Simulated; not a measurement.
# Zr2Zn2Cu4EuAg4Sb2, PBE: a self-consistent calculation at fixed positions

Program: an electronic-structure code (development build), plane waves with its own PAW datasets. The cell is a stack of two films. It was generated, and needn't be a real material.

## Input

Lengths are in Å, energies in eV and positions fractional. Keys for the starting density, mixing and convergence are left out.

```yaml
crystal:
  lattice:
    - [4.455015, 0.036513, -0.025667]
    - [2.195883, -3.84067, 0.004911]
    - [-0.092577, -0.073903, 16.020261]
  atoms:
    - { symbol: Zr, position: [0.194036, 0.684816, 0.075488] }
    - { symbol: Zr, position: [0.578929, 0.957269, 0.281085] }
    - { symbol: Zn, position: [0.954673, 0.299844, 0.171975] }
    - { symbol: Zn, position: [0.225971, 0.662944, 0.382233] }
    - { symbol: Cu, position: [0.58839, 0.039804, 0.130703] }
    - { symbol: Cu, position: [0.948306, 0.325137, 0.333146] }
    - { symbol: Cu, position: [0.925052, 0.329412, 0.024112] }
    - { symbol: Cu, position: [0.235984, 0.663627, 0.226013] }
    - { symbol: Eu, position: [0.796382, 0.170812, 0.486853] }
    - { symbol: Ag, position: [0.771856, 0.183678, 0.729342] }
    - { symbol: Ag, position: [0.449208, 0.849418, 0.798275] }
    - { symbol: Ag, position: [0.121771, 0.549564, 0.654785] }
    - { symbol: Ag, position: [0.122282, 0.482591, 0.872973] }
    - { symbol: Sb, position: [0.797228, 0.184599, 0.901219] }
    - { symbol: Sb, position: [0.457545, 0.864576, 0.61879] }
kpoints:
  mp_grid: { grid: [5, 5, 2], shift: [0.0, 0.5, 0.5] }
magnetization:
  spin_polarized: false
scf:
  occupations: { method: fermi_dirac }
  lower_state_search: "off"
hamiltonian:
  pseudopotentials: { kind: paw }
  xc: pbe
basis:
  ecutwfc: 420
```

## Result

- Free energy: -93596.0745 eV per cell, -6239.7383 eV per atom (its zero depends on the PAW datasets)
- Energy extrapolated to zero smearing: -93595.5646 eV per cell
- Valence electrons: 247
- k-points at the start of the run: 25
- Spin: not polarised

Electrons near each atom are the smooth valence density's integral over a sphere (radii in Å: Zr 1.40, Zn 1.40, Cu 1.40, Eu 1.40, Ag 1.40, Sb 1.40). The spheres may overlap, only waves up to 11 Å⁻¹ are summed, and the values aren't ionic charges.

| Atom | Electrons |
|---|---|
| Zr 1 | 10.18 |
| Zr 2 | 10.17 |
| Zn 3 | 11.61 |
| Zn 4 | 11.44 |
| Cu 5 | 18.83 |
| Cu 6 | 18.75 |
| Cu 7 | 19.00 |
| Cu 8 | 18.88 |
| Eu 9 | 14.77 |
| Ag 10 | 18.18 |
| Ag 11 | 18.16 |
| Ag 12 | 18.28 |
| Ag 13 | 18.32 |
| Sb 14 | 13.46 |
| Sb 15 | 13.29 |

Long-wave Fourier components of the smooth valence density, as its integral over the cell times exp(-iG·r), in electrons:

| h k l | d, Å | Re | Im |
|---|---|---|---|
| 0 0 1 | 16.019 | 20.1 | -4.31 |
| 0 0 2 | 8.009 | -37.5 | -7.35 |
| 0 0 3 | 5.340 | 2.25 | -4.00 |
| 0 0 4 | 4.005 | -23.4 | -2.27 |
| 1 0 0 | 3.885 | 29.2 | 2.72 |
| 0 1 0 | 3.858 | -8.46 | -21.1 |
| 1 1 0 | 3.831 | 12.5 | -1.45 |
| 1 0 -1 | 3.788 | 13.1 | 14.8 |
| 1 0 1 | 3.763 | 2.76 | -6.93 |
| 0 1 1 | 3.759 | -6.43 | -10.6 |
| 0 1 -1 | 3.743 | -1.48 | -17.2 |
| 1 1 -1 | 3.730 | -10.4 | 1.38 |
| 1 1 1 | 3.721 | -11.2 | -8.21 |
| 1 0 -2 | 3.516 | 16.9 | -0.13 |

This state isn't known to be the ground state.
